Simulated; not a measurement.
# Be2K2H8Ir, a composed functional: a self-consistent calculation at fixed positions

Program: an electronic-structure code (development build), plane waves with its own PAW datasets. The cell is a known structure type with other elements put in, at an estimated volume. It was generated, and needn't be a real material.

## Input

Lengths are in Å, energies in eV and positions fractional. Keys for the starting density, mixing and convergence are left out.

```yaml
crystal:
  lattice:
    - [5.03597207, 0.0, 0.0]
    - [-2.51798603, 4.36128131, 0.0]
    - [-2.51798603, 1.4537574, 6.30842479]
  atoms:
    - { symbol: Be, position: [0.407, 0.593, 0.221] }
    - { symbol: Be, position: [0.593, 0.407, 0.779] }
    - { symbol: K, position: [0.206, 0.794, 0.618] }
    - { symbol: K, position: [0.794, 0.206, 0.382] }
    - { symbol: H, position: [0.33, 0.67, 0.99] }
    - { symbol: H, position: [0.67, 0.33, 0.01] }
    - { symbol: Ir, position: [0.0, 0.0, 0.0] }
    - { symbol: H, position: [0.277, 0.723, 0.293] }
    - { symbol: H, position: [0.277, 0.261, 0.293] }
    - { symbol: H, position: [0.739, 0.723, 0.293] }
    - { symbol: H, position: [0.723, 0.277, 0.707] }
    - { symbol: H, position: [0.261, 0.277, 0.707] }
    - { symbol: H, position: [0.723, 0.739, 0.707] }
kpoints:
  mp_grid: { grid: [4, 4, 3], shift: [0.0, 0.0, 0.5] }
magnetization:
  spin_polarized: false
scf:
  occupations: { method: fermi_dirac, width: 0.0923 }
  lower_state_search: "off"
hamiltonian:
  pseudopotentials: { kind: paw }
  xc: { exchange: rpbe, correlation: pbe }
basis:
  ecutwfc: 420
```

## Result

- Free energy: -15342.4067 eV per cell, -1180.1851 eV per atom (its zero depends on the PAW datasets)
- Energy extrapolated to zero smearing: -15342.3136 eV per cell
- Valence electrons: 47
- k-points at the start of the run: 17
- Spin: not polarised

Electrons near each atom are the smooth valence density's integral over a sphere (radii in Å: Be 1.31, K 1.40, H 0.66, Ir 1.40). The spheres may overlap, only waves up to 11 Å⁻¹ are summed, and the values aren't ionic charges.

| Atom | Electrons |
|---|---|
| Be 1 | 2.53 |
| Be 2 | 2.53 |
| K 3 | 7.92 |
| K 4 | 7.92 |
| H 5 | 0.66 |
| H 6 | 0.66 |
| Ir 7 | 15.21 |
| H 8 | 0.68 |
| H 9 | 0.68 |
| H 10 | 0.68 |
| H 11 | 0.68 |
| H 12 | 0.68 |
| H 13 | 0.68 |

Long-wave Fourier components of the smooth valence density, as its integral over the cell times exp(-iG·r), in electrons:

| h k l | d, Å | Re | Im |
|---|---|---|---|
| 0 0 1 | 6.308 | 4.67 | 0.00 |
| 0 1 0 | 4.250 | 12.8 | 0.00 |
| 1 0 0 | 4.250 | 12.8 | 0.00 |
| 1 -1 -1 | 4.250 | 12.8 | 0.00 |
| 0 1 1 | 3.961 | 3.34 | 0.00 |
| 1 -1 0 | 3.961 | 3.34 | 0.00 |
| 1 0 -1 | 3.961 | 3.34 | 0.00 |
| 1 0 1 | 3.207 | 12.4 | 0.00 |
| 1 -1 -2 | 3.207 | 12.4 | 0.00 |
| 0 1 -1 | 3.207 | 12.4 | 0.00 |
| 0 0 2 | 3.154 | 7.72 | 0.00 |
| 0 1 2 | 2.859 | 18.8 | 0.00 |
| 1 0 -2 | 2.859 | 18.8 | 0.00 |
| 1 -1 1 | 2.859 | 18.8 | 0.00 |

This state isn't known to be the ground state.
